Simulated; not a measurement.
# Na2In2F4, PBE: a self-consistent calculation at fixed positions

Program: an electronic-structure code (development build), plane waves with its own PAW datasets. The cell is a known structure type with other elements put in, at an estimated volume. It was generated, and needn't be a real material.

## Input

Lengths are in Å, energies in eV and positions fractional. Keys for the starting density, mixing and convergence are left out.

```yaml
crystal:
  lattice:
    - [-3.517799, 3.517799, 2.991643]
    - [3.517799, -3.517799, 2.991643]
    - [3.517799, 3.517799, -2.991643]
  atoms:
    - { symbol: Na, position: [0.25, 0.25, 0.0] }
    - { symbol: Na, position: [0.75, 0.75, 0.0] }
    - { symbol: In, position: [0.75, 0.25, 0.5] }
    - { symbol: In, position: [0.25, 0.75, 0.5] }
    - { symbol: F, position: [0.17544, 0.32456, 0.5] }
    - { symbol: F, position: [0.32456, 0.82456, 0.14912] }
    - { symbol: F, position: [0.82456, 0.67544, 0.5] }
    - { symbol: F, position: [0.67544, 0.17544, 0.85088] }
kpoints:
  mp_grid: { grid: [4, 4, 4], shift: [0.0, 0.0, 0.0] }
magnetization:
  spin_polarized: false
scf:
  occupations: { method: fermi_dirac }
  lower_state_search: "off"
hamiltonian:
  pseudopotentials: { kind: paw }
  xc: pbe
basis:
  ecutwfc: 420
```

## Result

- Free energy: -17403.8754 eV per cell, -2175.4844 eV per atom (its zero depends on the PAW datasets)
- Energy extrapolated to zero smearing: -17403.8487 eV per cell
- Valence electrons: 72
- k-points at the start of the run: 13
- Spin: not polarised

Electrons near each atom are the smooth valence density's integral over a sphere (radii in Å: Na 1.40, In 1.40, F 0.96). The spheres may overlap, only waves up to 11 Å⁻¹ are summed, and the values aren't ionic charges.

| Atom | Electrons |
|---|---|
| Na 1 | 8.11 |
| Na 2 | 8.11 |
| In 3 | 11.45 |
| In 4 | 11.45 |
| F 5 | 6.67 |
| F 6 | 6.67 |
| F 7 | 6.67 |
| F 8 | 6.67 |

Long-wave Fourier components of the smooth valence density, as its integral over the cell times exp(-iG·r), in electrons:

| h k l | d, Å | Re | Im |
|---|---|---|---|
| 0 0 1 | 4.975 | -10.6 | 0.00 |
| 1 -1 0 | 4.975 | -10.6 | 0.00 |
| 1 -1 1 | 3.518 | 16.9 | 0.00 |
| 1 -1 -1 | 3.518 | 16.9 | 0.00 |
| 1 1 -1 | 2.992 | -6.28 | 0.00 |
| 0 1 1 | 2.785 | 15.1 | 0.00 |
| 0 1 -2 | 2.785 | -15.1 | 0.00 |
| 1 0 1 | 2.785 | -15.1 | 0.00 |
| 1 0 -2 | 2.785 | 15.1 | 0.00 |
| 1 -2 0 | 2.785 | -15.1 | 0.00 |
| 1 -2 1 | 2.785 | 15.1 | 0.00 |
| 2 -1 0 | 2.785 | 15.1 | 0.00 |
| 2 -1 -1 | 2.785 | -15.1 | 0.00 |
| 0 2 -1 | 2.564 | -3.48 | 0.00 |

This state isn't known to be the ground state.
